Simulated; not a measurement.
# Na4Mg2Sn2C, r2SCAN: a self-consistent calculation at fixed positions

Program: an electronic-structure code (development build), plane waves with its own PAW datasets. The cell is a crystal's, with a point defect. It was generated, and needn't be a real material.

## Input

Lengths are in Å, energies in eV and positions fractional. Keys for the starting density, mixing and convergence are left out.

```yaml
crystal:
  lattice:
    - [5.074841, -0.001309, 0.000587]
    - [-2.538554, 4.392073, 0.001588]
    - [0.001175, 0.004346, 10.125781]
  atoms:
    - { symbol: Na, position: [0.33682, 0.669337, 0.584539] }
    - { symbol: Na, position: [0.639146, 0.320708, 0.066262] }
    - { symbol: Na, position: [0.346893, 0.648115, 0.927634] }
    - { symbol: Na, position: [0.639264, 0.314549, 0.419283] }
    - { symbol: Mg, position: [0.97362, 0.981603, 0.244833] }
    - { symbol: Mg, position: [0.020751, 0.02459, 0.754691] }
    - { symbol: Sn, position: [0.345452, 0.675893, 0.277488] }
    - { symbol: Sn, position: [0.663156, 0.300281, 0.751425] }
    - { symbol: C, position: [0.026475, 0.089791, 0.966497] }
kpoints:
  mp_grid: { grid: [4, 4, 2], shift: [0.0, 0.0, 0.5] }
magnetization:
  spin_polarized: false
scf:
  occupations: { method: fermi_dirac, width: 0.0328 }
  lower_state_search: "off"
hamiltonian:
  pseudopotentials: { kind: paw }
  xc: r2scan
total_charge: -2
basis:
  ecutwfc: 500
```

## Result

- Free energy: -22123.2064 eV per cell, -2458.1340 eV per atom (its zero depends on the PAW datasets)
- Energy extrapolated to zero smearing: -22123.1995 eV per cell
- Valence electrons: 90
- k-points at the start of the run: 16
- Spin: not polarised

Electrons near each atom are the smooth valence density's integral over a sphere (radii in Å: Na 1.40, Mg 1.40, Sn 1.40, C 1.06). The spheres may overlap, only waves up to 11 Å⁻¹ are summed, and the values aren't ionic charges.

| Atom | Electrons |
|---|---|
| Na 1 | 8.35 |
| Na 2 | 8.27 |
| Na 3 | 8.34 |
| Na 4 | 8.32 |
| Mg 5 | 8.88 |
| Mg 6 | 9.12 |
| Sn 7 | 12.44 |
| Sn 8 | 12.39 |
| C 9 | 3.34 |

Long-wave Fourier components of the smooth valence density, as its integral over the cell times exp(-iG·r), in electrons:

| h k l | d, Å | Re | Im |
|---|---|---|---|
| 0 0 1 | 10.126 | 2.94 | 1.51 |
| 0 0 2 | 5.063 | -18.0 | 5.67 |
| 1 -1 0 | 4.395 | -5.39 | 3.42 |
| 1 0 0 | 4.393 | -10.0 | -1.10 |
| 0 1 0 | 4.391 | -3.46 | -3.72 |
| 1 -1 -1 | 4.032 | 1.02 | 1.12 |
| 1 -1 1 | 4.031 | 9.75 | -1.13 |
| 1 0 1 | 4.031 | 0.09 | 2.81 |
| 0 1 1 | 4.030 | 12.0 | -2.87 |
| 1 0 -1 | 4.029 | 7.59 | -0.28 |
| 0 1 -1 | 4.028 | -6.79 | -4.56 |
| 0 0 3 | 3.375 | 8.53 | 0.62 |
| 1 -1 -2 | 3.319 | -6.92 | -0.87 |
| 1 0 2 | 3.319 | -10.8 | -2.55 |

This state isn't known to be the ground state.
